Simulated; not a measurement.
# Nb4Au2Cl2, a composed functional: a self-consistent calculation at fixed positions

Program: an electronic-structure code (development build), plane waves with its own PAW datasets. The cell is a known structure type with other elements put in, at an estimated volume. It was generated, and needn't be a real material.

## Input

Lengths are in Å, energies in eV and positions fractional. Keys for the starting density, mixing and convergence are left out.

```yaml
crystal:
  lattice:
    - [3.575193, 0.0, 0.0]
    - [1.787597, -5.276967, 0.0]
    - [0.0, 0.0, -7.802281]
  atoms:
    - { symbol: Nb, position: [0.61077, 0.77846, 0.94839] }
    - { symbol: Nb, position: [0.38923, 0.22154, 0.44839] }
    - { symbol: Nb, position: [0.38923, 0.22154, 0.05161] }
    - { symbol: Nb, position: [0.61077, 0.77846, 0.55161] }
    - { symbol: Au, position: [0.08659, 0.82682, 0.75] }
    - { symbol: Au, position: [0.91341, 0.17318, 0.25] }
    - { symbol: Cl, position: [0.8391, 0.3218, 0.75] }
    - { symbol: Cl, position: [0.1609, 0.6782, 0.25] }
kpoints:
  mp_grid: { grid: [5, 4, 3], shift: [0.0, 0.0, 0.5] }
magnetization:
  spin_polarized: false
scf:
  occupations: { method: fermi_dirac }
  lower_state_search: "off"
hamiltonian:
  pseudopotentials: { kind: paw }
  xc: { exchange: { slater: 0.31, b88: 0.69 }, correlation: pbe }
basis:
  ecutwfc: 420
```

## Result

- Free energy: -46300.5092 eV per cell, -5787.5637 eV per atom (its zero depends on the PAW datasets)
- Energy extrapolated to zero smearing: -46300.3664 eV per cell
- Valence electrons: 104
- k-points at the start of the run: 22
- Spin: not polarised

Electrons near each atom are the smooth valence density's integral over a sphere (radii in Å: Nb 1.40, Au 1.40, Cl 1.28). The spheres may overlap, only waves up to 11 Å⁻¹ are summed, and the values aren't ionic charges.

| Atom | Electrons |
|---|---|
| Nb 1 | 11.75 |
| Nb 2 | 11.75 |
| Nb 3 | 11.75 |
| Nb 4 | 11.75 |
| Au 5 | 18.63 |
| Au 6 | 18.63 |
| Cl 7 | 6.23 |
| Cl 8 | 6.23 |

Long-wave Fourier components of the smooth valence density, as its integral over the cell times exp(-iG·r), in electrons:

| h k l | d, Å | Re | Im |
|---|---|---|---|
| 0 1 0 | 5.277 | 17.6 | 0.00 |
| 0 1 1 | 4.371 | -29.3 | 0.00 |
| 0 1 -1 | 4.371 | 29.3 | 0.00 |
| 0 0 2 | 3.901 | -9.96 | 0.00 |
| 1 0 0 | 3.386 | 2.47 | 0.00 |
| 1 1 0 | 3.386 | 2.47 | 0.00 |
| 0 1 2 | 3.137 | -3.62 | 0.00 |
| 0 1 -2 | 3.137 | -3.62 | 0.00 |
| 1 0 1 | 3.106 | 0.46 | 0.00 |
| 1 0 -1 | 3.106 | -0.46 | 0.00 |
| 1 1 1 | 3.106 | -0.46 | 0.00 |
| 1 1 -1 | 3.106 | 0.46 | 0.00 |
| 0 2 0 | 2.639 | -36.5 | 0.00 |
| 1 0 2 | 2.557 | -33.4 | 0.00 |

This state isn't known to be the ground state.
